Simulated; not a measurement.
# As2Cu6S8, r2SCAN: a self-consistent calculation at fixed positions

Program: an electronic-structure code (development build), plane waves with its own PAW datasets. The cell is a crystal's, with a point defect. It was generated, and needn't be a real material.

## Input

Lengths are in Å, energies in eV and positions fractional. Keys for the starting density, mixing and convergence are left out.

```yaml
crystal:
  lattice:
    - [6.410104, -0.002738, 0.047721]
    - [-0.003149, 7.411252, -0.082887]
    - [0.045653, -0.068943, 6.157251]
  atoms:
    - { symbol: As, position: [0.839175, 0.96776, 0.017573] }
    - { symbol: As, position: [0.192359, 0.478003, 0.505985] }
    - { symbol: Cu, position: [0.143935, 0.991062, 0.495583] }
    - { symbol: S, position: [0.846091, 0.527608, 0.997091] }
    - { symbol: Cu, position: [0.340299, 0.253562, 0.983309] }
    - { symbol: Cu, position: [0.654664, 0.273263, 0.491252] }
    - { symbol: Cu, position: [0.675809, 0.744649, 0.508483] }
    - { symbol: Cu, position: [0.311977, 0.757565, 0.992096] }
    - { symbol: S, position: [0.845852, 0.981013, 0.357184] }
    - { symbol: S, position: [0.17067, 0.497983, 0.840459] }
    - { symbol: S, position: [0.127502, 0.97814, 0.869846] }
    - { symbol: S, position: [0.874572, 0.509889, 0.363543] }
    - { symbol: Cu, position: [0.33061, 0.256868, 0.32686] }
    - { symbol: S, position: [0.682242, 0.222286, 0.857454] }
    - { symbol: S, position: [0.670424, 0.762195, 0.833799] }
    - { symbol: S, position: [0.328924, 0.724185, 0.347475] }
kpoints:
  mp_grid: { grid: [3, 3, 3], shift: [0.0, 0.0, 0.5] }
magnetization:
  spin_polarized: false
scf:
  occupations: { method: fermi_dirac }
  lower_state_search: "off"
hamiltonian:
  pseudopotentials: { kind: paw }
  xc: r2scan
basis:
  ecutwfc: 500
```

## Result

- Free energy: -56758.3653 eV per cell, -3547.3978 eV per atom (its zero depends on the PAW datasets)
- Energy extrapolated to zero smearing: -56758.2961 eV per cell
- Valence electrons: 192
- k-points at the start of the run: 14
- Spin: not polarised

Electrons near each atom are the smooth valence density's integral over a sphere (radii in Å: As 1.40, Cu 1.40, S 1.32). The spheres may overlap, only waves up to 11 Å⁻¹ are summed, and the values aren't ionic charges.

| Atom | Electrons |
|---|---|
| As 1 | 14.77 |
| As 2 | 14.73 |
| Cu 3 | 18.71 |
| S 4 | 5.32 |
| Cu 5 | 18.71 |
| Cu 6 | 18.46 |
| Cu 7 | 18.99 |
| Cu 8 | 18.85 |
| S 9 | 5.68 |
| S 10 | 5.67 |
| S 11 | 5.69 |
| S 12 | 5.48 |
| Cu 13 | 18.93 |
| S 14 | 5.33 |
| S 15 | 5.72 |
| S 16 | 5.48 |

Long-wave Fourier components of the smooth valence density, as its integral over the cell times exp(-iG·r), in electrons:

| h k l | d, Å | Re | Im |
|---|---|---|---|
| 0 1 0 | 7.410 | 9.56 | -8.35 |
| 1 0 0 | 6.410 | -11.9 | -23.3 |
| 0 0 1 | 6.156 | -18.7 | -10.2 |
| 1 -1 0 | 4.849 | 26.9 | -7.48 |
| 1 1 0 | 4.846 | -2.33 | 18.6 |
| 0 1 -1 | 4.788 | 21.0 | 9.36 |
| 0 1 1 | 4.684 | -3.33 | 7.88 |
| 1 0 1 | 4.473 | -10.4 | -11.3 |
| 1 0 -1 | 4.407 | 6.80 | -18.5 |
| 1 -1 1 | 3.858 | -15.8 | 0.76 |
| 1 1 -1 | 3.814 | -2.80 | 2.93 |
| 1 1 1 | 3.801 | 10.1 | 16.7 |
| 1 -1 -1 | 3.762 | -3.33 | 19.9 |
| 0 2 0 | 3.705 | -34.7 | 14.8 |

This state isn't known to be the ground state.
